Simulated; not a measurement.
# Ce4Si4Os4, r2SCAN: a self-consistent calculation at fixed positions

Program: an electronic-structure code (development build), plane waves with its own PAW datasets. The cell matches entry 1536483 of the Crystallography Open Database, at 0.967 times its volume per atom.

## Input

Lengths are in Å, energies in eV and positions fractional. Keys for the starting density, mixing and convergence are left out.

```yaml
crystal:
  lattice:
    - [4.11323078, 4.11323078, 0.0]
    - [4.11323078, -4.11323078, 0.0]
    - [0.0, 0.0, 6.86659325]
  atoms:
    - { symbol: Ce, position: [0.25, 0.0, 0.679] }
    - { symbol: Ce, position: [0.75, 0.5, 0.679] }
    - { symbol: Ce, position: [0.25, 0.5, 0.321] }
    - { symbol: Ce, position: [0.75, 0.0, 0.321] }
    - { symbol: Si, position: [0.25, 0.0, 0.175] }
    - { symbol: Si, position: [0.75, 0.5, 0.175] }
    - { symbol: Si, position: [0.25, 0.5, 0.825] }
    - { symbol: Si, position: [0.75, 0.0, 0.825] }
    - { symbol: Os, position: [0.0, 0.75, 0.0] }
    - { symbol: Os, position: [0.5, 0.25, 0.0] }
    - { symbol: Os, position: [0.0, 0.25, 0.0] }
    - { symbol: Os, position: [0.5, 0.75, 0.0] }
kpoints:
  mp_grid: { grid: [3, 3, 3], shift: [0.5, 0.5, 0.5] }
magnetization:
  spin_polarized: true
scf:
  occupations: { method: fermi_dirac }
hamiltonian:
  pseudopotentials: { kind: paw }
  xc: r2scan
basis:
  ecutwfc: 500
```

## Result

- Free energy: -74513.7819 eV per cell, -6209.4818 eV per atom (its zero depends on the PAW datasets)
- Energy extrapolated to zero smearing: -74513.5634 eV per cell
- Valence electrons: 128
- k-points at the start of the run: 6
- Spin: collinear
- Total spin moment of the cell: about 3.6 μB

Electrons near each atom are the smooth valence density's integral over a sphere (radii in Å: Ce 1.40, Si 1.40, Os 1.40). The spheres may overlap, only waves up to 11 Å⁻¹ are summed, and the values aren't ionic charges. The spin moments are the program's own, from other spheres that don't overlap.

| Atom | Electrons | Spin moment, μB |
|---|---|---|
| Ce 1 | 9.43 | 0.78 |
| Ce 2 | 9.43 | 0.78 |
| Ce 3 | 9.43 | 0.78 |
| Ce 4 | 9.43 | 0.78 |
| Si 5 | 4.15 | -0.01 |
| Si 6 | 4.15 | -0.01 |
| Si 7 | 4.15 | -0.01 |
| Si 8 | 4.15 | -0.01 |
| Os 9 | 15.35 | -0.06 |
| Os 10 | 15.35 | -0.06 |
| Os 11 | 15.35 | -0.06 |
| Os 12 | 15.35 | -0.06 |

Long-wave Fourier components of the smooth valence density, as its integral over the cell times exp(-iG·r), in electrons:

| h k l | d, Å | Re | Im |
|---|---|---|---|
| 0 0 1 | 6.867 | 46.3 | 0.00 |
| 1 1 1 | 3.529 | 15.2 | 0.00 |
| 1 1 -1 | 3.529 | -15.2 | 0.00 |
| 1 -1 1 | 3.529 | 15.2 | 0.00 |
| 1 -1 -1 | 3.529 | -15.2 | 0.00 |
| 0 0 2 | 3.433 | 23.0 | 0.00 |
| 0 2 0 | 2.909 | -14.2 | 0.00 |
| 2 0 0 | 2.909 | 14.2 | 0.00 |
| 0 2 1 | 2.678 | -37.2 | 0.00 |
| 0 2 -1 | 2.678 | -37.2 | 0.00 |
| 2 0 1 | 2.678 | 37.2 | 0.00 |
| 2 0 -1 | 2.678 | 37.2 | 0.00 |
| 1 1 2 | 2.636 | -13.0 | 0.00 |
| 1 1 -2 | 2.636 | 13.0 | 0.00 |

This state isn't known to be the ground state. An open f shell has many self-consistent states, and a run often ends in a higher one.
